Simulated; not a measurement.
# LaAg2In, a composed functional: a self-consistent calculation at fixed positions

Program: an electronic-structure code (development build), plane waves with its own PAW datasets. The cell is disordered. It was generated, and needn't be a real material.

## Input

Lengths are in Å, energies in eV and positions fractional. Keys for the starting density, mixing and convergence are left out.

```yaml
crystal:
  lattice:
    - [4.666213, 0.117022, -0.374325]
    - [-0.257904, 4.13007, -0.254867]
    - [0.232354, -0.715872, 5.26151]
  atoms:
    - { symbol: La, position: [0.597584, 0.990514, 0.268522] }
    - { symbol: Ag, position: [0.003516, 0.070729, 0.828711] }
    - { symbol: Ag, position: [0.084868, 0.534791, 0.441551] }
    - { symbol: In, position: [0.511133, 0.408005, 0.807116] }
kpoints:
  mp_grid: { grid: [4, 5, 4], shift: [0.0, 0.5, 0.0] }
magnetization:
  spin_polarized: false
scf:
  occupations: { method: fermi_dirac }
  lower_state_search: "off"
hamiltonian:
  pseudopotentials: { kind: paw }
  xc:
    exchange: { pbe: { weight: 1.0, kappa: 0.921, mu: 0.1575 } }
    correlation: lda
basis:
  ecutwfc: 420
```

## Result

- Free energy: -27046.7195 eV per cell, -6761.6799 eV per atom (its zero depends on the PAW datasets)
- Energy extrapolated to zero smearing: -27046.6718 eV per cell
- Valence electrons: 62
- k-points at the start of the run: 42
- Spin: not polarised

Electrons near each atom are the smooth valence density's integral over a sphere (radii in Å: La 1.40, Ag 1.40, In 1.40). The spheres may overlap, only waves up to 11 Å⁻¹ are summed, and the values aren't ionic charges.

| Atom | Electrons |
|---|---|
| La 1 | 8.26 |
| Ag 2 | 18.12 |
| Ag 3 | 18.10 |
| In 4 | 11.61 |

Long-wave Fourier components of the smooth valence density, as the integral over the cell of the density times exp(-iG·r), in electrons:

| h k l | d, Å | Re | Im |
|---|---|---|---|
| 0 0 1 | 5.205 | -4.66 | 11.0 |
| 1 0 0 | 4.675 | 13.8 | -3.73 |
| 0 1 0 | 4.061 | -3.04 | -8.03 |
| 0 1 -1 | 3.564 | 4.57 | -11.7 |
| 1 0 -1 | 3.561 | -7.25 | 2.30 |
| 1 0 1 | 3.401 | -7.06 | 10.2 |
| 1 -1 0 | 3.130 | 2.42 | 7.32 |
| 1 1 0 | 3.006 | 5.27 | 8.78 |
| 0 1 1 | 2.931 | 23.6 | -1.78 |
| 1 -1 1 | 2.840 | 21.6 | 19.2 |
| 1 1 -1 | 2.829 | 9.55 | -30.9 |
| 0 0 2 | 2.602 | -5.69 | 21.9 |
| 1 -1 -1 | 2.548 | 13.9 | -22.2 |
| 1 1 1 | 2.424 | 19.0 | 10.1 |

This state isn't known to be the ground state.
